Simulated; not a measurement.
# Sn2Ni2Co2, a composed functional: a self-consistent calculation at fixed positions

Program: an electronic-structure code (development build), plane waves with its own PAW datasets. The cell matches entry 1524150 of the Crystallography Open Database, at 1.044 times its volume per atom.

## Input

Lengths are in Å, energies in eV and positions fractional. Keys for the starting density, mixing and convergence are left out.

```yaml
crystal:
  lattice:
    - [2.08979, 3.619618, 0.0]
    - [-2.08979, 3.619618, 0.0]
    - [0.0, 0.0, 5.283314]
  atoms:
    - { symbol: Sn, position: [0.3333, 0.3334, 0.25] }
    - { symbol: Sn, position: [0.6666, 0.6667, 0.75] }
    - { symbol: Ni, position: [0.3333, 0.3334, 0.75], spin: 2.0 }
    - { symbol: Ni, position: [0.6666, 0.6667, 0.25], spin: -2.0 }
    - { symbol: Co, position: [0.0, 0.0, 0.0], spin: 3.0 }
    - { symbol: Co, position: [0.0, 0.0, 0.5], spin: -3.0 }
kpoints:
  mp_grid: { grid: [5, 5, 4], shift: [0, 0, 0] }
magnetization:
  spin_polarized: true
scf:
  occupations: { method: fermi_dirac }
hamiltonian:
  pseudopotentials: { kind: paw }
  xc: { exchange: pbe, correlation: pbe, exx: { coeff: 0.1 } }
basis:
  ecutwfc: 420
```

## Result

- Free energy: -33979.6158 eV per cell, -5663.2693 eV per atom (its zero depends on the PAW datasets)
- Energy extrapolated to zero smearing: -33979.5889 eV per cell
- Valence electrons: 98
- k-points at the start of the run: 51
- Spin: collinear
- Total spin moment of the cell: about 2.6 μB

Electrons near each atom are the smooth valence density's integral over a sphere (radii in Å: Sn 1.40, Ni 1.38, Co 1.39). The spheres may overlap, only waves up to 11 Å⁻¹ are summed, and the values aren't ionic charges. The spin moments are the program's own, from other spheres that don't overlap.

| Atom | Electrons | Spin moment, μB |
|---|---|---|
| Sn 1 | 12.66 | -0.02 |
| Sn 2 | 12.66 | -0.02 |
| Ni 3 | 18.12 | 0.04 |
| Ni 4 | 18.12 | 0.04 |
| Co 5 | 16.72 | 1.43 |
| Co 6 | 16.72 | 1.43 |

Long-wave Fourier components of the smooth valence density, as its integral over the cell times exp(-iG·r), in electrons:

| h k l | d, Å | Re | Im |
|---|---|---|---|
| 0 1 0 | 3.620 | 3.24 | 0.01 |
| 1 0 0 | 3.620 | 3.24 | -0.01 |
| 1 1 0 | 3.620 | 3.25 | 0.00 |
| 0 1 1 | 2.986 | 9.59 | 0.00 |
| 0 1 -1 | 2.986 | -9.59 | 0.00 |
| 1 0 1 | 2.986 | 9.59 | 0.00 |
| 1 0 -1 | 2.986 | -9.59 | 0.00 |
| 1 1 1 | 2.986 | -9.59 | 0.00 |
| 1 1 -1 | 2.986 | 9.59 | 0.00 |
| 0 0 2 | 2.642 | -16.6 | 0.00 |
| 0 1 2 | 2.134 | 37.0 | -0.01 |
| 0 1 -2 | 2.134 | 37.0 | -0.01 |
| 1 0 2 | 2.134 | 37.0 | 0.01 |
| 1 0 -2 | 2.134 | 37.0 | 0.01 |

This state isn't known to be the ground state.
